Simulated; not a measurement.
# V8B2Yb2, BLYP: a self-consistent calculation at fixed positions

Program: an electronic-structure code (development build), plane waves with its own PAW datasets. The cell is a known structure type with other elements put in, at an estimated volume. It was generated, and needn't be a real material.

## Input

Lengths are in Å, energies in eV and positions fractional. Keys for the starting density, mixing and convergence are left out.

```yaml
crystal:
  lattice:
    - [5.14845287, 0.0, 0.0]
    - [-2.57422694, 4.45869149, 0.0]
    - [0.0, 0.0, 7.19173514]
  atoms:
    - { symbol: V, position: [0.5, 0.0, 0.2091] }
    - { symbol: V, position: [0.5, 0.5, 0.2091] }
    - { symbol: V, position: [0.0, 0.5, 0.2091] }
    - { symbol: V, position: [0.0, 0.5, 0.7909] }
    - { symbol: V, position: [0.5, 0.5, 0.7909] }
    - { symbol: V, position: [0.5, 0.0, 0.7909] }
    - { symbol: V, position: [0.3333, 0.6667, 0.5] }
    - { symbol: V, position: [0.6666, 0.3333, 0.5] }
    - { symbol: B, position: [0.3333, 0.6667, 0.0] }
    - { symbol: B, position: [0.6666, 0.3333, 0.0] }
    - { symbol: Yb, position: [0.0, 0.0, 0.5] }
    - { symbol: Yb, position: [0.0, 0.0, 0.0] }
kpoints:
  mp_grid: { grid: [4, 4, 3], shift: [0.0, 0.0, 0.0] }
magnetization:
  spin_polarized: false
scf:
  occupations: { method: tetrahedron }
  lower_state_search: "off"
hamiltonian:
  pseudopotentials: { kind: paw }
  xc: blyp
basis:
  ecutwfc: 420
```

## Result

- Free energy: -51298.2306 eV per cell, -4274.8526 eV per atom (its zero depends on the PAW datasets)
- Valence electrons: 158
- k-points at the start of the run: 14
- Spin: not polarised

Electrons near each atom are the smooth valence density's integral over a sphere (radii in Å: V 1.40, B 1.15, Yb 1.40). The spheres may overlap, only waves up to 11 Å⁻¹ are summed, and the values aren't ionic charges.

| Atom | Electrons |
|---|---|
| V 1 | 12.76 |
| V 2 | 12.76 |
| V 3 | 12.76 |
| V 4 | 12.76 |
| V 5 | 12.76 |
| V 6 | 12.76 |
| V 7 | 12.50 |
| V 8 | 12.50 |
| B 9 | 3.35 |
| B 10 | 3.35 |
| Yb 11 | 22.19 |
| Yb 12 | 22.30 |

Long-wave Fourier components of the smooth valence density, as its integral over the cell times exp(-iG·r), in electrons:

| h k l | d, Å | Re | Im |
|---|---|---|---|
| 0 0 1 | 7.192 | -0.40 | 0.00 |
| 0 1 0 | 4.459 | 5.86 | 0.00 |
| 1 0 0 | 4.459 | 5.85 | 0.00 |
| 1 -1 0 | 4.459 | 5.85 | 0.00 |
| 0 1 1 | 3.789 | 2.79 | 0.00 |
| 0 1 -1 | 3.789 | 2.79 | 0.00 |
| 1 0 1 | 3.789 | 2.80 | 0.00 |
| 1 0 -1 | 3.789 | 2.80 | 0.00 |
| 1 -1 1 | 3.789 | 2.80 | 0.00 |
| 1 -1 -1 | 3.789 | 2.80 | 0.00 |
| 0 0 2 | 3.596 | 9.45 | 0.00 |
| 0 1 2 | 2.799 | 36.1 | 0.00 |
| 0 1 -2 | 2.799 | 36.1 | 0.00 |
| 1 0 2 | 2.799 | 36.1 | 0.00 |

This state isn't known to be the ground state.
